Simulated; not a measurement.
# Cd2Mg2C4O12B, a composed functional: a self-consistent calculation at fixed positions

Program: an electronic-structure code (development build), plane waves with its own PAW datasets. The cell is a crystal's, with a point defect. It was generated, and needn't be a real material.

## Input

Lengths are in Å, energies in eV and positions fractional. Keys for the starting density, mixing and convergence are left out.

```yaml
crystal:
  lattice:
    - [7.511177, 4.234675, -0.126309]
    - [-2.457108, 4.153931, 0.011768]
    - [-0.098658, -2.811417, 5.258891]
  atoms:
    - { symbol: Cd, position: [0.000752, 0.012862, 0.995781] }
    - { symbol: Cd, position: [0.505066, 0.486783, 0.990353] }
    - { symbol: Mg, position: [0.244021, 0.783891, 0.513051] }
    - { symbol: Mg, position: [0.746048, 0.222779, 0.462093] }
    - { symbol: C, position: [0.101955, 0.341389, 0.732493] }
    - { symbol: C, position: [0.607105, 0.871326, 0.695532] }
    - { symbol: C, position: [0.390266, 0.170381, 0.252248] }
    - { symbol: C, position: [0.880058, 0.662325, 0.274134] }
    - { symbol: O, position: [0.369961, 0.168574, 0.838645] }
    - { symbol: O, position: [0.879457, 0.669763, 0.866499] }
    - { symbol: O, position: [0.150417, 0.90341, 0.843371] }
    - { symbol: O, position: [0.647288, 0.396411, 0.829472] }
    - { symbol: O, position: [0.390055, 0.697119, 0.830863] }
    - { symbol: O, position: [0.871487, 0.177153, 0.836315] }
    - { symbol: O, position: [0.113738, 0.407751, 0.16145] }
    - { symbol: O, position: [0.608248, 0.82576, 0.131516] }
    - { symbol: O, position: [0.350772, 0.586109, 0.149826] }
    - { symbol: O, position: [0.856223, 0.095134, 0.169994] }
    - { symbol: O, position: [0.116486, 0.812023, 0.126202] }
    - { symbol: O, position: [0.62803, 0.306273, 0.13384] }
    - { symbol: B, position: [0.997905, 0.0316, 0.388903] }
kpoints:
  mp_grid: { grid: [3, 4, 4], shift: [0.0, 0.0, 0.0] }
magnetization:
  spin_polarized: false
scf:
  occupations: { method: cold, width: 0.1024 }
  lower_state_search: "off"
hamiltonian:
  pseudopotentials: { kind: paw }
  xc: { exchange: r2scan, correlation: pbesol }
basis:
  ecutwfc: 500
```

## Result

- Free energy: -28337.6162 eV per cell, -1349.4103 eV per atom (its zero depends on the PAW datasets)
- Energy extrapolated to zero smearing: -28337.6164 eV per cell
- Valence electrons: 151
- k-points at the start of the run: 26
- Spin: not polarised

Electrons near each atom are the smooth valence density's integral over a sphere (radii in Å: Cd 1.40, Mg 1.40, C 1.06, O 0.95, B 1.15). The spheres may overlap, only waves up to 11 Å⁻¹ are summed, and the values aren't ionic charges.

| Atom | Electrons |
|---|---|
| Cd 1 | 22.70 |
| Cd 2 | 23.18 |
| Mg 3 | 9.04 |
| Mg 4 | 8.98 |
| C 5 | 2.97 |
| C 6 | 2.76 |
| C 7 | 2.75 |
| C 8 | 3.04 |
| O 9 | 5.81 |
| O 10 | 5.69 |
| O 11 | 5.69 |
| O 12 | 5.70 |
| O 13 | 5.63 |
| O 14 | 5.75 |
| O 15 | 5.60 |
| O 16 | 5.88 |
| O 17 | 5.59 |
| O 18 | 5.81 |
| O 19 | 5.78 |
| O 20 | 5.80 |
| B 21 | 2.90 |

Long-wave Fourier components of the smooth valence density, as the integral over the cell of the density times exp(-iG·r), in electrons:

| h k l | d, Å | Re | Im |
|---|---|---|---|
| 1 0 0 | 8.249 | 2.71 | 1.00 |
| 0 0 1 | 5.242 | 51.4 | 0.34 |
| 1 0 -1 | 5.154 | -4.50 | 3.48 |
| 0 1 0 | 4.391 | 3.96 | -1.90 |
| 0 1 -1 | 4.376 | -4.04 | -1.56 |
| 2 0 0 | 4.125 | 16.3 | -1.80 |
| 1 -1 0 | 4.120 | 14.2 | -0.59 |
| 1 1 -1 | 4.045 | 12.8 | 0.95 |
| 1 0 1 | 3.936 | 1.83 | -2.46 |
| 2 0 -1 | 3.827 | 47.6 | -1.84 |
| 1 -1 1 | 3.709 | 48.7 | 0.27 |
| 1 1 0 | 3.670 | 53.9 | 1.52 |
| 2 -1 0 | 3.239 | -2.68 | 2.69 |
| 2 1 -1 | 3.171 | -0.41 | 3.94 |

This state isn't known to be the ground state.
